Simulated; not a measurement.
# TbPb3, PBE: a self-consistent calculation at fixed positions

Program: an electronic-structure code (development build), plane waves with its own PAW datasets. The cell is a known structure type with other elements put in, at an estimated volume. It was generated, and needn't be a real material.

## Input

Lengths are in Å, energies in eV and positions fractional. Keys for the starting density, mixing and convergence are left out.

```yaml
crystal:
  lattice:
    - [4.859056, 0.0, 0.0]
    - [0.0, 4.859056, 0.0]
    - [0.0, 0.0, 4.859056]
  atoms:
    - { symbol: Tb, position: [0.0, 0.0, 0.0] }
    - { symbol: Pb, position: [0.0, 0.5, 0.5] }
    - { symbol: Pb, position: [0.5, 0.0, 0.5] }
    - { symbol: Pb, position: [0.5, 0.5, 0.0] }
kpoints:
  mp_grid: { grid: [4, 4, 4], shift: [0.5, 0.5, 0.5] }
magnetization:
  spin_polarized: false
scf:
  occupations: { method: fermi_dirac }
  lower_state_search: "off"
hamiltonian:
  pseudopotentials: { kind: paw }
  xc: pbe
basis:
  ecutwfc: 420
```

## Result

- Free energy: -45659.6041 eV per cell, -11414.9010 eV per atom (its zero depends on the PAW datasets)
- Energy extrapolated to zero smearing: -45659.1821 eV per cell
- Valence electrons: 61
- k-points at the start of the run: 4
- Spin: not polarised

Electrons near each atom are the smooth valence density's integral over a sphere (radii in Å: Tb 1.40, Pb 1.40). The spheres may overlap, only waves up to 11 Å⁻¹ are summed, and the values aren't ionic charges.

| Atom | Electrons |
|---|---|
| Tb 1 | 16.84 |
| Pb 2 | 12.05 |
| Pb 3 | 12.05 |
| Pb 4 | 12.05 |

Long-wave Fourier components of the smooth valence density, as its integral over the cell times exp(-iG·r), in electrons:

| h k l | d, Å | Re | Im |
|---|---|---|---|
| 0 0 1 | 4.859 | 4.52 | 0.00 |
| 0 1 0 | 4.859 | 4.52 | 0.00 |
| 1 0 0 | 4.859 | 4.52 | 0.00 |
| 0 1 1 | 3.436 | 4.23 | 0.00 |
| 0 1 -1 | 3.436 | 4.23 | 0.00 |
| 1 0 1 | 3.436 | 4.23 | 0.00 |
| 1 0 -1 | 3.436 | 4.23 | 0.00 |
| 1 1 0 | 3.436 | 4.23 | 0.00 |
| 1 -1 0 | 3.436 | 4.23 | 0.00 |
| 1 1 1 | 2.805 | 31.8 | 0.00 |
| 1 1 -1 | 2.805 | 31.8 | 0.00 |
| 1 -1 1 | 2.805 | 31.8 | 0.00 |
| 1 -1 -1 | 2.805 | 31.8 | 0.00 |
| 0 0 2 | 2.429 | 27.0 | 0.00 |

This state isn't known to be the ground state.
